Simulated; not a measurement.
# S4Sb4Br4, r2SCAN: a self-consistent calculation at fixed positions

Program: an electronic-structure code (development build), plane waves with its own PAW datasets. The cell is a known structure type with other elements put in, then strained and with its atoms displaced. It was generated, and needn't be a real material.

## Input

Lengths are in Å, energies in eV and positions fractional. Keys for the starting density, mixing and convergence are left out.

```yaml
crystal:
  lattice:
    - [8.053275, -0.002053, 0.003527]
    - [-0.001058, 4.1441, -0.002496]
    - [0.004547, -0.006243, 10.39598]
  atoms:
    - { symbol: S, position: [0.821618, 0.245968, 0.944462] }
    - { symbol: S, position: [0.683494, 0.741751, 0.450921] }
    - { symbol: S, position: [0.313552, 0.275703, 0.544739] }
    - { symbol: S, position: [0.175484, 0.724556, 0.05341] }
    - { symbol: Sb, position: [0.146458, 0.233216, 0.863007] }
    - { symbol: Sb, position: [0.366862, 0.750653, 0.369017] }
    - { symbol: Sb, position: [0.649902, 0.265209, 0.621995] }
    - { symbol: Sb, position: [0.853924, 0.770383, 0.130362] }
    - { symbol: Br, position: [0.520097, 0.227939, 0.190026] }
    - { symbol: Br, position: [0.995091, 0.784644, 0.70125] }
    - { symbol: Br, position: [0.024441, 0.284612, 0.299369] }
    - { symbol: Br, position: [0.476391, 0.701016, 0.79816] }
kpoints:
  mp_grid: { grid: [3, 4, 2], shift: [0.0, 0.0, 0.0] }
magnetization:
  spin_polarized: false
scf:
  occupations: { method: fermi_dirac }
  lower_state_search: "off"
hamiltonian:
  pseudopotentials: { kind: paw }
  xc: r2scan
basis:
  ecutwfc: 500
```

## Result

- Free energy: -40795.5097 eV per cell, -3399.6258 eV per atom (its zero depends on the PAW datasets)
- Energy extrapolated to zero smearing: -40795.5095 eV per cell
- Valence electrons: 112
- k-points at the start of the run: 14
- Spin: not polarised

Electrons near each atom are the smooth valence density's integral over a sphere (radii in Å: S 1.32, Sb 1.40, Br 1.40). The spheres may overlap, only waves up to 11 Å⁻¹ are summed, and the values aren't ionic charges.

| Atom | Electrons |
|---|---|
| S 1 | 5.12 |
| S 2 | 5.17 |
| S 3 | 5.12 |
| S 4 | 5.11 |
| Sb 5 | 12.70 |
| Sb 6 | 12.71 |
| Sb 7 | 12.70 |
| Sb 8 | 12.69 |
| Br 9 | 6.03 |
| Br 10 | 6.06 |
| Br 11 | 6.03 |
| Br 12 | 6.03 |

Long-wave Fourier components of the smooth valence density, as the integral over the cell of the density times exp(-iG·r), in electrons:

| h k l | d, Å | Re | Im |
|---|---|---|---|
| 0 0 1 | 10.396 | -0.65 | -0.09 |
| 1 0 0 | 8.053 | -0.08 | -0.05 |
| 1 0 1 | 6.369 | 23.5 | 0.89 |
| 1 0 -1 | 6.364 | 21.2 | -1.60 |
| 0 0 2 | 5.198 | -5.08 | -0.38 |
| 1 0 2 | 4.369 | 25.7 | 1.56 |
| 1 0 -2 | 4.365 | -28.5 | 2.61 |
| 0 1 0 | 4.144 | -0.53 | -0.15 |
| 2 0 0 | 4.027 | -3.05 | -0.55 |
| 0 1 -1 | 3.851 | -17.0 | 1.08 |
| 0 1 1 | 3.848 | 21.8 | -0.43 |
| 2 0 1 | 3.756 | 22.2 | -0.70 |
| 2 0 -1 | 3.754 | -22.0 | 1.95 |
| 1 -1 0 | 3.686 | 2.83 | 1.38 |

This state isn't known to be the ground state.
